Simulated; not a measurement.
# La2Li6Al2, PBEsol: a self-consistent calculation at fixed positions

Program: an electronic-structure code (development build), plane waves with its own PAW datasets. The cell is a known structure type with other elements put in, at an estimated volume. It was generated, and needn't be a real material.

## Input

Lengths are in Å, energies in eV and positions fractional. Keys for the starting density, mixing and convergence are left out.

```yaml
crystal:
  lattice:
    - [2.881086, 1.663399, 4.683844]
    - [-2.881086, 1.663399, 4.683844]
    - [0.0, -3.326787, 4.683844]
  atoms:
    - { symbol: La, position: [0.25, 0.25, 0.25] }
    - { symbol: La, position: [0.75, 0.75, 0.75] }
    - { symbol: Li, position: [0.7887, 0.7113, 0.25] }
    - { symbol: Li, position: [0.25, 0.7887, 0.7113] }
    - { symbol: Li, position: [0.7113, 0.25, 0.7887] }
    - { symbol: Li, position: [0.2113, 0.2887, 0.75] }
    - { symbol: Li, position: [0.75, 0.2113, 0.2887] }
    - { symbol: Li, position: [0.2887, 0.75, 0.2113] }
    - { symbol: Al, position: [0.0, 0.0, 0.0] }
    - { symbol: Al, position: [0.5, 0.5, 0.5] }
kpoints:
  mp_grid: { grid: [4, 4, 4], shift: [0.0, 0.0, 0.0] }
magnetization:
  spin_polarized: false
scf:
  occupations: { method: fermi_dirac }
  lower_state_search: "off"
hamiltonian:
  pseudopotentials: { kind: paw }
  xc: pbesol
basis:
  ecutwfc: 420
```

## Result

- Free energy: -14580.0855 eV per cell, -1458.0086 eV per atom (its zero depends on the PAW datasets)
- Energy extrapolated to zero smearing: -14579.9842 eV per cell
- Valence electrons: 46
- k-points at the start of the run: 13
- Spin: not polarised

Electrons near each atom are the smooth valence density's integral over a sphere (radii in Å: La 1.40, Li 1.40, Al 1.40). The spheres may overlap, only waves up to 11 Å⁻¹ are summed, and the values aren't ionic charges.

| Atom | Electrons |
|---|---|
| La 1 | 8.40 |
| La 2 | 8.40 |
| Li 3 | 3.65 |
| Li 4 | 3.65 |
| Li 5 | 3.65 |
| Li 6 | 3.65 |
| Li 7 | 3.65 |
| Li 8 | 3.65 |
| Al 9 | 2.68 |
| Al 10 | 2.68 |

Long-wave Fourier components of the smooth valence density, as its integral over the cell times exp(-iG·r), in electrons:

| h k l | d, Å | Re | Im |
|---|---|---|---|
| 0 1 1 | 4.068 | -5.25 | 0.00 |
| 1 0 1 | 4.068 | -5.25 | 0.00 |
| 1 1 0 | 4.068 | -5.25 | 0.00 |
| 0 1 -1 | 2.881 | 4.42 | 0.00 |
| 1 0 -1 | 2.881 | 4.42 | 0.00 |
| 1 -1 0 | 2.881 | 4.42 | 0.00 |
| 1 1 2 | 2.873 | 4.81 | 0.00 |
| 1 2 1 | 2.873 | 4.81 | 0.00 |
| 2 1 1 | 2.873 | 4.81 | 0.00 |
| 0 2 1 | 2.454 | -3.04 | 0.00 |
| 1 0 2 | 2.454 | -3.04 | 0.00 |
| 2 0 1 | 2.454 | 3.04 | 0.00 |
| 0 1 2 | 2.454 | 3.04 | 0.00 |
| 1 2 0 | 2.454 | 3.04 | 0.00 |

This state isn't known to be the ground state.
